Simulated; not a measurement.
# P4O10, a composed functional: a self-consistent calculation at fixed positions

Program: an electronic-structure code (development build), plane waves with its own PAW datasets. The cell is a known structure type with other elements put in, at an estimated volume, with no exact symmetry. It was generated, and needn't be a real material.

## Input

Lengths are in Å, energies in eV and positions fractional. Keys for the starting density, mixing and convergence are left out.

```yaml
crystal:
  lattice:
    - [-0.00112841, 4.06848287, 2.64097256]
    - [0.00532137, -4.0709379, 2.64475618]
    - [8.17988233, -0.00525564, -2.63636827]
  atoms:
    - { symbol: P, position: [0.351875, 0.004624, 0.350224] }
    - { symbol: P, position: [0.64036, 0.975686, 0.655787] }
    - { symbol: P, position: [0.752511, 0.935132, 0.162228] }
    - { symbol: P, position: [0.754385, 0.599999, 0.839103] }
    - { symbol: O, position: [0.506353, 0.343007, 0.39121] }
    - { symbol: O, position: [0.978572, 0.118034, 0.610351] }
    - { symbol: O, position: [0.844962, 0.189577, 0.095896] }
    - { symbol: O, position: [0.084799, 0.758232, 0.885743] }
    - { symbol: O, position: [0.450486, 0.816125, 0.239103] }
    - { symbol: O, position: [0.607323, 0.243166, 0.769739] }
    - { symbol: O, position: [0.986856, 0.843115, 0.275372] }
    - { symbol: O, position: [0.578011, 0.715075, 0.718573] }
    - { symbol: O, position: [0.36492, 0.839915, 0.49369] }
    - { symbol: O, position: [0.611126, 0.607825, 0.008572] }
kpoints:
  mp_grid: { grid: [4, 4, 3], shift: [0.5, 0.5, 0.0] }
magnetization:
  spin_polarized: false
scf:
  occupations: { method: fermi_dirac, width: 0.0124 }
  lower_state_search: "off"
hamiltonian:
  pseudopotentials: { kind: paw }
  xc: { exchange: { rpw86: 0.24, rpbe: 0.76 }, correlation: pbe }
basis:
  ecutwfc: 420
```

## Result

- Free energy: -8745.3716 eV per cell, -624.6694 eV per atom (its zero depends on the PAW datasets)
- Energy extrapolated to zero smearing: -8745.3716 eV per cell
- Valence electrons: 80
- k-points at the start of the run: 24
- Spin: not polarised

Electrons near each atom are the smooth valence density's integral over a sphere (radii in Å: P 1.39, O 0.95). The spheres may overlap, only waves up to 11 Å⁻¹ are summed, and the values aren't ionic charges.

| Atom | Electrons |
|---|---|
| P 1 | 10.11 |
| P 2 | 9.61 |
| P 3 | 9.05 |
| P 4 | 9.55 |
| O 5 | 5.91 |
| O 6 | 5.69 |
| O 7 | 5.98 |
| O 8 | 5.95 |
| O 9 | 6.10 |
| O 10 | 6.10 |
| O 11 | 6.02 |
| O 12 | 6.27 |
| O 13 | 6.06 |
| O 14 | 5.86 |

Long-wave Fourier components of the smooth valence density, as its integral over the cell times exp(-iG·r), in electrons:

| h k l | d, Å | Re | Im |
|---|---|---|---|
| 0 0 1 | 8.182 | -1.15 | 0.03 |
| 0 1 0 | 4.283 | 11.4 | 11.7 |
| 0 1 -1 | 4.278 | -10.6 | 10.2 |
| 1 0 0 | 4.278 | -11.2 | 11.7 |
| 1 0 -1 | 4.277 | 12.6 | 10.9 |
| 0 0 2 | 4.091 | -8.48 | 0.41 |
| 1 -1 0 | 4.070 | 0.29 | 0.02 |
| 1 -1 -1 | 3.646 | 1.77 | -1.65 |
| 1 -1 1 | 3.642 | 2.06 | 0.22 |
| 0 1 1 | 3.445 | -5.62 | -1.17 |
| 1 0 1 | 3.440 | 0.66 | 9.13 |
| 1 0 -2 | 3.438 | -7.22 | 0.13 |
| 0 1 -2 | 3.437 | 0.60 | 4.94 |
| 1 -1 -2 | 2.888 | -22.0 | 2.74 |

This state isn't known to be the ground state.
